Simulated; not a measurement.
# TbS2Rb, PBE: a self-consistent calculation at fixed positions

Program: an electronic-structure code (development build), plane waves with its own PAW datasets. The cell is strained, with displaced atoms. It was generated, and needn't be a real material.

## Input

Lengths are in Å, energies in eV and positions fractional. Keys for the starting density, mixing and convergence are left out.

```yaml
crystal:
  lattice:
    - [2.032306, 3.526635, 0.009214]
    - [-2.044035, 3.533407, -0.002514]
    - [-2.018207, 1.187285, 7.609999]
  atoms:
    - { symbol: Tb, position: [0.487841, 0.997172, 0.48639] }
    - { symbol: S, position: [0.226215, 0.548247, 0.702839] }
    - { symbol: S, position: [0.756675, 0.468069, 0.300988] }
    - { symbol: Rb, position: [0.998634, 0.99368, 0.004886] }
kpoints:
  mp_grid: { grid: [5, 5, 3], shift: [0.0, 0.0, 0.0] }
magnetization:
  spin_polarized: false
scf:
  occupations: { method: fermi_dirac }
  lower_state_search: "off"
hamiltonian:
  pseudopotentials: { kind: paw }
  xc: pbe
basis:
  ecutwfc: 420
```

## Result

- Free energy: -15016.9553 eV per cell, -3754.2388 eV per atom (its zero depends on the PAW datasets)
- Energy extrapolated to zero smearing: -15016.5469 eV per cell
- Valence electrons: 40
- k-points at the start of the run: 38
- Spin: not polarised

Electrons near each atom are the smooth valence density's integral over a sphere (radii in Å: Tb 1.40, S 1.32, Rb 1.40). The spheres may overlap, only waves up to 11 Å⁻¹ are summed, and the values aren't ionic charges.

| Atom | Electrons |
|---|---|
| Tb 1 | 16.79 |
| S 2 | 5.29 |
| S 3 | 5.38 |
| Rb 4 | 7.49 |

Long-wave Fourier components of the smooth valence density, as its integral over the cell times exp(-iG·r), in electrons:

| h k l | d, Å | Re | Im |
|---|---|---|---|
| 0 0 1 | 7.615 | -12.7 | -1.63 |
| 0 0 2 | 3.807 | 12.5 | 2.13 |
| 0 1 1 | 3.491 | -7.41 | -1.29 |
| 1 1 0 | 3.488 | -6.74 | -0.99 |
| 1 0 0 | 3.487 | -7.17 | -0.88 |
| 0 1 0 | 3.381 | 11.2 | 0.74 |
| 1 1 1 | 3.374 | 10.8 | 2.41 |
| 1 0 -1 | 3.363 | 11.1 | -0.34 |
| 1 0 1 | 3.008 | 20.6 | 1.98 |
| 0 1 2 | 3.001 | 20.6 | 1.70 |
| 1 1 -1 | 3.000 | 20.6 | 0.50 |
| 0 1 -1 | 2.801 | -4.70 | 0.90 |
| 1 1 2 | 2.796 | -4.73 | -2.98 |
| 1 0 -2 | 2.783 | -4.84 | 1.47 |

This state isn't known to be the ground state.
